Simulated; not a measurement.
# CuTiB2O6, a composed functional: a self-consistent calculation at fixed positions

Program: an electronic-structure code (development build), plane waves with its own PAW datasets. The cell is a known structure type with other elements put in, at an estimated volume. It was generated, and needn't be a real material.

## Input

Lengths are in Å, energies in eV and positions fractional. Keys for the starting density, mixing and convergence are left out.

```yaml
crystal:
  lattice:
    - [2.272666, 3.936372, 0.0]
    - [-2.272666, 3.936372, 0.0]
    - [-2.272666, 1.312121, 4.944566]
  atoms:
    - { symbol: Cu, position: [0.0, 0.0, 0.0] }
    - { symbol: Ti, position: [0.5, 0.0, 0.5] }
    - { symbol: B, position: [0.7658, 0.4684, 0.2974] }
    - { symbol: B, position: [0.2342, 0.5316, 0.7026] }
    - { symbol: O, position: [0.0767, 0.2869, 0.2905] }
    - { symbol: O, position: [0.6364, 0.7862, 0.2905] }
    - { symbol: O, position: [0.5774, 0.3459, 0.2905] }
    - { symbol: O, position: [0.9233, 0.7131, 0.7095] }
    - { symbol: O, position: [0.3636, 0.2138, 0.7095] }
    - { symbol: O, position: [0.4226, 0.6541, 0.7095] }
kpoints:
  mp_grid: { grid: [3, 3, 2], shift: [0, 0, 0] }
magnetization:
  spin_polarized: false
scf:
  occupations: { method: fermi_dirac }
hamiltonian:
  pseudopotentials: { kind: paw }
  xc:
    exchange: pbe
    correlation: pbe
    exx: { coeff: 0.113, omega: 0.303 }
basis:
  ecutwfc: 420
```

## Result

The hybrid ran on the mesh above. Its free energy and density were then corrected to a 5×5×4 mesh, by adding the change that a PBE run showed between the two meshes.

- Free energy: -12837.7657 eV per cell, -1283.7766 eV per atom (its zero depends on the PAW datasets)
- Valence electrons: 73
- k-points at the start of the run: 10
- Spin: not polarised

Electrons near each atom are the smooth valence density's integral over a sphere (radii in Å: Cu 1.40, Ti 1.40, B 1.15, O 0.95). The spheres may overlap, only waves up to 11 Å⁻¹ are summed, and the values aren't ionic charges.

| Atom | Electrons |
|---|---|
| Cu 1 | 17.72 |
| Ti 2 | 14.90 |
| B 3 | 7.40 |
| B 4 | 7.40 |
| O 5 | 6.14 |
| O 6 | 6.13 |
| O 7 | 6.14 |
| O 8 | 6.14 |
| O 9 | 6.13 |
| O 10 | 6.14 |

Long-wave Fourier components of the smooth valence density, as its integral over the cell times exp(-iG·r), in electrons:

| h k l | d, Å | Re | Im |
|---|---|---|---|
| 0 0 1 | 4.945 | -2.11 | 0.00 |
| 1 0 0 | 3.805 | 1.04 | 0.00 |
| 0 1 1 | 3.805 | 1.04 | 0.00 |
| 1 1 0 | 3.805 | 1.04 | 0.00 |
| 1 0 -1 | 3.477 | 14.8 | 0.00 |
| 0 1 0 | 3.477 | 14.8 | 0.00 |
| 1 1 1 | 3.477 | 14.8 | 0.00 |
| 1 0 1 | 2.699 | 30.0 | 0.00 |
| 0 1 2 | 2.699 | 30.0 | 0.00 |
| 1 1 -1 | 2.699 | 30.0 | 0.00 |
| 0 0 2 | 2.472 | -2.75 | 0.00 |
| 0 1 -1 | 2.369 | 15.0 | 0.00 |
| 1 0 -2 | 2.369 | 15.0 | 0.00 |
| 1 1 2 | 2.369 | 15.0 | 0.00 |

This state isn't known to be the ground state.
